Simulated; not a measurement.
# H2Y2C, LDA: a self-consistent calculation at fixed positions

Program: an electronic-structure code (development build), plane waves with its own PAW datasets. The cell matches entry 1531885 of the Crystallography Open Database, at 1.031 times its volume per atom.

## Input

Lengths are in Å, energies in eV and positions fractional. Keys for the starting density, mixing and convergence are left out.

```yaml
crystal:
  lattice:
    - [3.69254363, 0.0, 0.0]
    - [-1.84627182, 3.1978341, 0.0]
    - [0.0, 0.0, 6.05790894]
  atoms:
    - { symbol: H, position: [0.3333, 0.6667, 0.607] }
    - { symbol: H, position: [0.6667, 0.3333, 0.393] }
    - { symbol: "Y", position: [0.3333, 0.6667, 0.2265] }
    - { symbol: "Y", position: [0.6667, 0.3333, 0.7735] }
    - { symbol: C, position: [0.0, 0.0, 0.0] }
kpoints:
  mp_grid: { grid: [6, 6, 3], shift: [0.0, 0.0, 0.5] }
magnetization:
  spin_polarized: false
scf:
  occupations: { method: fermi_dirac }
  lower_state_search: "off"
hamiltonian:
  pseudopotentials: { kind: paw }
  xc: lda
basis:
  ecutwfc: 420
```

## Result

- Free energy: -7768.2134 eV per cell, -1553.6427 eV per atom (its zero depends on the PAW datasets)
- Energy extrapolated to zero smearing: -7768.2015 eV per cell
- Valence electrons: 28
- k-points at the start of the run: 34
- Spin: not polarised

Electrons near each atom are the smooth valence density's integral over a sphere (radii in Å: H 0.66, Y 1.40, C 1.06). The spheres may overlap, only waves up to 11 Å⁻¹ are summed, and the values aren't ionic charges.

| Atom | Electrons |
|---|---|
| H 1 | 0.65 |
| H 2 | 0.65 |
| Y 3 | 8.93 |
| Y 4 | 8.93 |
| C 5 | 3.61 |

Long-wave Fourier components of the smooth valence density, as its integral over the cell times exp(-iG·r), in electrons:

| h k l | d, Å | Re | Im |
|---|---|---|---|
| 0 0 1 | 6.058 | 4.90 | 0.00 |
| 1 -1 0 | 3.198 | -3.82 | 0.00 |
| 1 0 0 | 3.198 | -3.82 | 0.00 |
| 0 1 0 | 3.198 | -3.82 | 0.00 |
| 0 0 2 | 3.029 | -7.36 | 0.00 |
| 1 -1 1 | 2.828 | 9.80 | 0.00 |
| 1 -1 -1 | 2.828 | -5.50 | 0.00 |
| 0 1 1 | 2.828 | 9.81 | 0.00 |
| 0 1 -1 | 2.828 | -5.50 | 0.00 |
| 1 0 1 | 2.828 | -5.50 | 0.00 |
| 1 0 -1 | 2.828 | 9.81 | 0.00 |
| 1 -1 2 | 2.199 | 7.16 | 0.00 |
| 1 -1 -2 | 2.199 | 1.97 | 0.00 |
| 1 0 2 | 2.199 | 1.96 | 0.00 |

This state isn't known to be the ground state.
